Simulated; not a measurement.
# GeH6K2O6, PBE: a self-consistent calculation at fixed positions

Program: an electronic-structure code (development build), plane waves with its own PAW datasets. The cell is a known structure type with other elements put in, then strained and with its atoms displaced. It was generated, and needn't be a real material.

## Input

Lengths are in Å, energies in eV and positions fractional. Keys for the starting density, mixing and convergence are left out.

```yaml
crystal:
  lattice:
    - [3.175734, 1.826514, 4.146258]
    - [-3.182015, 1.837977, 4.146]
    - [0.006786, -3.662668, 4.145319]
  atoms:
    - { symbol: Ge, position: [0.003713, 0.007703, 0.997395] }
    - { symbol: H, position: [0.236929, 0.363888, 0.793448] }
    - { symbol: H, position: [0.799794, 0.225571, 0.360615] }
    - { symbol: H, position: [0.361378, 0.810293, 0.236577] }
    - { symbol: H, position: [0.77437, 0.634193, 0.207844] }
    - { symbol: H, position: [0.206166, 0.754329, 0.636964] }
    - { symbol: H, position: [0.654682, 0.180418, 0.76646] }
    - { symbol: K, position: [0.301515, 0.289672, 0.266685] }
    - { symbol: K, position: [0.716719, 0.717745, 0.720054] }
    - { symbol: O, position: [0.292015, 0.17016, 0.790586] }
    - { symbol: O, position: [0.796777, 0.283272, 0.187466] }
    - { symbol: O, position: [0.176656, 0.798713, 0.295487] }
    - { symbol: O, position: [0.70858, 0.809324, 0.182473] }
    - { symbol: O, position: [0.199137, 0.708777, 0.829973] }
    - { symbol: O, position: [0.816945, 0.204789, 0.704702] }
kpoints:
  mp_grid: { grid: [4, 4, 4], shift: [0.0, 0.5, 0.0] }
magnetization:
  spin_polarized: false
scf:
  occupations: { method: fermi_dirac }
  lower_state_search: "off"
hamiltonian:
  pseudopotentials: { kind: paw }
  xc: pbe
basis:
  ecutwfc: 420
```

## Result

- Free energy: -10874.4759 eV per cell, -724.9651 eV per atom (its zero depends on the PAW datasets)
- Energy extrapolated to zero smearing: -10874.4759 eV per cell
- Valence electrons: 74
- k-points at the start of the run: 32
- Spin: not polarised

Electrons near each atom are the smooth valence density's integral over a sphere (radii in Å: Ge 1.40, H 0.66, K 1.40, O 0.95). The spheres may overlap, only waves up to 11 Å⁻¹ are summed, and the values aren't ionic charges.

| Atom | Electrons |
|---|---|
| Ge 1 | 13.66 |
| H 2 | 0.95 |
| H 3 | 1.24 |
| H 4 | 1.04 |
| H 5 | 1.29 |
| H 6 | 0.98 |
| H 7 | 1.32 |
| K 8 | 7.89 |
| K 9 | 7.89 |
| O 10 | 5.82 |
| O 11 | 5.92 |
| O 12 | 5.84 |
| O 13 | 5.92 |
| O 14 | 5.83 |
| O 15 | 5.93 |

Long-wave Fourier components of the smooth valence density, as its integral over the cell times exp(-iG·r), in electrons:

| h k l | d, Å | Re | Im |
|---|---|---|---|
| 0 1 0 | 5.039 | 13.6 | -0.23 |
| 1 0 0 | 5.026 | 12.9 | 0.16 |
| 0 0 1 | 5.026 | 14.6 | 0.13 |
| 1 1 1 | 4.146 | 11.3 | -1.09 |
| 1 0 1 | 4.125 | 8.75 | 0.22 |
| 1 1 0 | 4.118 | 9.61 | -0.03 |
| 0 1 1 | 4.117 | 8.76 | 1.16 |
| 0 1 -1 | 3.179 | 10.3 | -0.49 |
| 1 -1 0 | 3.179 | 9.94 | -0.53 |
| 1 0 -1 | 3.169 | 9.93 | -0.92 |
| 1 2 1 | 2.708 | 5.95 | -3.18 |
| 2 1 1 | 2.706 | 6.15 | -2.61 |
| 1 1 2 | 2.706 | 6.60 | 1.87 |
| 1 -1 1 | 2.691 | 8.19 | 0.52 |

This state isn't known to be the ground state.
